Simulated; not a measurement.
# Tl2HgCeSe4, PBE: a self-consistent calculation at fixed positions

Program: an electronic-structure code (development build), plane waves with its own PAW datasets. The cell is a known structure type with other elements put in, then strained and with its atoms displaced. It was generated, and needn't be a real material.

## Input

Lengths are in Å, energies in eV and positions fractional. Keys for the starting density, mixing and convergence are left out.

```yaml
crystal:
  lattice:
    - [-4.071516, 4.114656, 3.491558]
    - [4.083503, -4.114206, 3.505094]
    - [4.082801, 4.125491, -3.49103]
  atoms:
    - { symbol: Tl, position: [0.506345, 0.003907, 0.514075] }
    - { symbol: Tl, position: [0.999899, 0.513405, 0.501333] }
    - { symbol: Hg, position: [0.498524, 0.495262, 0.997888] }
    - { symbol: Ce, position: [0.012111, 0.001528, 0.987481] }
    - { symbol: Se, position: [0.436958, 0.425342, 0.38445] }
    - { symbol: Se, position: [0.552786, 0.93015, 0.973546] }
    - { symbol: Se, position: [0.046838, 0.050437, 0.626539] }
    - { symbol: Se, position: [0.959892, 0.574956, 0.010664] }
kpoints:
  mp_grid: { grid: [4, 4, 3], shift: [0.5, 0.0, 0.0] }
magnetization:
  spin_polarized: false
scf:
  occupations: { method: fermi_dirac }
  lower_state_search: "off"
hamiltonian:
  pseudopotentials: { kind: paw }
  xc: pbe
basis:
  ecutwfc: 420
```

## Result

- Free energy: -65158.9867 eV per cell, -8144.8733 eV per atom (its zero depends on the PAW datasets)
- Energy extrapolated to zero smearing: -65158.9362 eV per cell
- Valence electrons: 122
- k-points at the start of the run: 24
- Spin: not polarised

Electrons near each atom are the smooth valence density's integral over a sphere (radii in Å: Tl 1.40, Hg 1.40, Ce 1.40, Se 1.40). The spheres may overlap, only waves up to 11 Å⁻¹ are summed, and the values aren't ionic charges.

| Atom | Electrons |
|---|---|
| Tl 1 | 11.14 |
| Tl 2 | 11.14 |
| Hg 3 | 18.45 |
| Ce 4 | 9.36 |
| Se 5 | 14.91 |
| Se 6 | 14.89 |
| Se 7 | 15.00 |
| Se 8 | 14.91 |

Long-wave Fourier components of the smooth valence density, as its integral over the cell times exp(-iG·r), in electrons:

| h k l | d, Å | Re | Im |
|---|---|---|---|
| 0 0 1 | 5.808 | 12.6 | 4.07 |
| 1 -1 0 | 5.792 | 12.5 | -1.90 |
| 1 0 0 | 5.334 | -7.72 | -1.80 |
| 0 1 -1 | 5.333 | -6.79 | -3.19 |
| 0 1 0 | 5.322 | -7.44 | 1.64 |
| 1 0 -1 | 5.304 | -6.63 | -1.01 |
| 1 -1 1 | 4.120 | -0.16 | 0.36 |
| 1 -1 -1 | 4.083 | 5.52 | 1.02 |
| 1 1 -1 | 3.498 | -11.8 | -2.32 |
| 1 0 1 | 3.261 | -8.58 | 23.4 |
| 0 1 -2 | 3.256 | -10.7 | 26.3 |
| 1 -2 1 | 3.255 | -7.96 | 26.4 |
| 2 -1 0 | 3.251 | -9.22 | -28.2 |
| 0 1 1 | 3.249 | -9.43 | 33.3 |

This state isn't known to be the ground state.
